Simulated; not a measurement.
# O12Ge4Cu4, PBE +U: a self-consistent calculation at fixed positions

Program: an electronic-structure code (development build), plane waves with its own PAW datasets. The cell matches entry 1539510 of the Crystallography Open Database, at 1.031 times its volume per atom.

## Input

Lengths are in Å, energies in eV and positions fractional. Keys for the starting density, mixing and convergence are left out.

```yaml
crystal:
  lattice:
    - [4.85860574, 0.0, 2.97071923]
    - [0.0, 8.55559057, 0.0]
    - [4.85860574, 0.0, -2.97071923]
  atoms:
    - { symbol: O, position: [0.435, 0.25, 0.435] }
    - { symbol: O, position: [0.935, 0.25, 0.935] }
    - { symbol: O, position: [0.065, 0.75, 0.065] }
    - { symbol: O, position: [0.565, 0.75, 0.565] }
    - { symbol: O, position: [0.39065, 0.0838, 0.89065] }
    - { symbol: O, position: [0.89065, 0.0838, 0.39065] }
    - { symbol: O, position: [0.10935, 0.9162, 0.60935] }
    - { symbol: O, position: [0.60935, 0.9162, 0.10935] }
    - { symbol: O, position: [0.39065, 0.4162, 0.89065] }
    - { symbol: O, position: [0.89065, 0.4162, 0.39065] }
    - { symbol: O, position: [0.10935, 0.5838, 0.60935] }
    - { symbol: O, position: [0.60935, 0.5838, 0.10935] }
    - { symbol: Ge, position: [0.28715, 0.25, 0.78715] }
    - { symbol: Ge, position: [0.78715, 0.25, 0.28715] }
    - { symbol: Ge, position: [0.21285, 0.75, 0.71285] }
    - { symbol: Ge, position: [0.71285, 0.75, 0.21285] }
    - { symbol: Cu, position: [0.25, 0.0, 0.25] }
    - { symbol: Cu, position: [0.75, 0.0, 0.75] }
    - { symbol: Cu, position: [0.25, 0.5, 0.25] }
    - { symbol: Cu, position: [0.75, 0.5, 0.75] }
kpoints:
  mp_grid: { grid: [4, 2, 4], shift: [0.0, 0.5, 0.0] }
magnetization:
  spin_polarized: true
scf:
  occupations: { method: fermi_dirac, width: 0.0126 }
hamiltonian:
  pseudopotentials: { kind: paw }
  xc: pbe
  hubbard:
    projectors: all-electron-ortho-atomic
    sites:
      - { species: Cu, l: d, u_eff: 1.64 }
      - { species: O, l: p, u_eff: 2.48 }
basis:
  ecutwfc: 420
```

## Result

- Free energy: -50471.0719 eV per cell, -2523.5536 eV per atom (its zero depends on the PAW datasets)
- Energy extrapolated to zero smearing: -50471.0719 eV per cell
- Valence electrons: 204
- k-points at the start of the run: 16 (the crystal's symmetry wasn't imposed)
- Spin: collinear

Electrons near each atom are the smooth valence density's integral over a sphere (radii in Å: O 0.95, Ge 1.40, Cu 1.40). The spheres may overlap, only waves up to 11 Å⁻¹ are summed, and the values aren't ionic charges. The spin moments are the program's own, from other spheres that don't overlap.

| Atom | Electrons | Spin moment, μB |
|---|---|---|
| O 1 | 5.80 | 0.00 |
| O 2 | 5.80 | 0.00 |
| O 3 | 5.80 | 0.00 |
| O 4 | 5.80 | 0.00 |
| O 5 | 5.79 | 0.00 |
| O 6 | 5.79 | 0.00 |
| O 7 | 5.79 | 0.00 |
| O 8 | 5.79 | 0.00 |
| O 9 | 5.79 | 0.00 |
| O 10 | 5.79 | 0.00 |
| O 11 | 5.79 | 0.00 |
| O 12 | 5.79 | 0.00 |
| Ge 13 | 14.85 | 0.00 |
| Ge 14 | 14.85 | 0.00 |
| Ge 15 | 14.85 | 0.00 |
| Ge 16 | 14.85 | 0.00 |
| Cu 17 | 18.84 | 0.68 |
| Cu 18 | 18.84 | -0.68 |
| Cu 19 | 18.84 | -0.68 |
| Cu 20 | 18.84 | 0.68 |

Long-wave Fourier components of the smooth valence density, as its integral over the cell times exp(-iG·r), in electrons:

| h k l | d, Å | Re | Im |
|---|---|---|---|
| 1 0 1 | 4.859 | -19.5 | 0.00 |
| 0 2 0 | 4.278 | 20.9 | 0.00 |
| 1 1 1 | 4.225 | -25.2 | 0.00 |
| 1 -1 1 | 4.225 | 25.2 | 0.00 |
| 1 2 1 | 3.211 | -110 | 0.00 |
| 1 -2 1 | 3.211 | -110 | 0.00 |
| 1 0 -1 | 2.971 | 1.92 | 0.00 |
| 0 0 2 | 2.534 | -66.7 | 0.00 |
| 2 0 0 | 2.534 | -66.7 | 0.00 |
| 1 3 1 | 2.459 | -26.2 | 0.00 |
| 1 -3 1 | 2.459 | 26.2 | 0.00 |
| 1 2 -1 | 2.440 | 55.2 | 0.00 |
| 1 -2 -1 | 2.440 | 55.2 | 0.00 |
| 0 1 2 | 2.430 | 41.8 | 0.00 |

This state isn't known to be the ground state.
